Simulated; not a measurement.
# CB2TbNi2, PBE: a self-consistent calculation at fixed positions

Program: an electronic-structure code (development build), plane waves with its own PAW datasets. The cell is strained, with displaced atoms. It was generated, and needn't be a real material.

## Input

Lengths are in Å, energies in eV and positions fractional. Keys for the starting density, mixing and convergence are left out.

```yaml
crystal:
  lattice:
    - [-0.043302, 3.640068, -0.029859]
    - [3.614601, -0.043302, -0.023597]
    - [1.820398, 1.842353, -5.369147]
  atoms:
    - { symbol: C, position: [0.98586, 0.990353, 0.000595] }
    - { symbol: B, position: [0.160865, 0.141714, 0.716658] }
    - { symbol: B, position: [0.859587, 0.851354, 0.28737] }
    - { symbol: Tb, position: [0.508562, 0.498612, 0.989617] }
    - { symbol: Ni, position: [0.75819, 0.250037, 0.497261] }
    - { symbol: Ni, position: [0.252886, 0.750301, 0.495414] }
kpoints:
  mp_grid: { grid: [5, 5, 4], shift: [0.0, 0.0, 0.0] }
magnetization:
  spin_polarized: true
scf:
  occupations: { method: fermi_dirac, width: 0.0485 }
hamiltonian:
  pseudopotentials: { kind: paw }
  xc: pbe
basis:
  ecutwfc: 420
```

## Result

- Free energy: -22188.7273 eV per cell, -3698.1212 eV per atom (its zero depends on the PAW datasets)
- Energy extrapolated to zero smearing: -22188.7016 eV per cell
- Valence electrons: 65
- k-points at the start of the run: 51
- Spin: collinear
- Total spin moment of the cell: about 5.8 μB

Electrons near each atom are the smooth valence density's integral over a sphere (radii in Å: C 1.06, B 1.15, Tb 1.40, Ni 1.38). The spheres may overlap, only waves up to 11 Å⁻¹ are summed, and the values aren't ionic charges. The spin moments are the program's own, from other spheres that don't overlap.

| Atom | Electrons | Spin moment, μB |
|---|---|---|
| C 1 | 4.14 | -0.01 |
| B 2 | 3.20 | -0.01 |
| B 3 | 3.19 | -0.01 |
| Tb 4 | 16.84 | 5.81 |
| Ni 5 | 18.00 | 0.01 |
| Ni 6 | 17.99 | 0.01 |

Long-wave Fourier components of the smooth valence density, as its integral over the cell times exp(-iG·r), in electrons:

| h k l | d, Å | Re | Im |
|---|---|---|---|
| 0 0 1 | 5.341 | -14.6 | 0.28 |
| 1 0 1 | 3.462 | -8.46 | -0.08 |
| 0 1 1 | 3.437 | -7.68 | -0.76 |
| 1 0 0 | 3.427 | -7.54 | 0.78 |
| 0 1 0 | 3.409 | -7.89 | 0.10 |
| 0 0 2 | 2.671 | 36.0 | 2.58 |
| 1 -1 0 | 2.595 | -10.8 | 0.08 |
| 1 0 2 | 2.567 | -9.13 | -0.42 |
| 0 1 2 | 2.554 | -10.0 | -1.28 |
| 1 1 1 | 2.534 | -10.9 | 0.69 |
| 1 0 -1 | 2.524 | -9.96 | 1.48 |
| 0 1 -1 | 2.520 | -9.86 | 0.63 |
| 1 -1 1 | 2.337 | 34.1 | -0.15 |
| 1 -1 -1 | 2.332 | 33.8 | -2.40 |

This state isn't known to be the ground state. An open f shell has many self-consistent states, and a run often ends in a higher one.
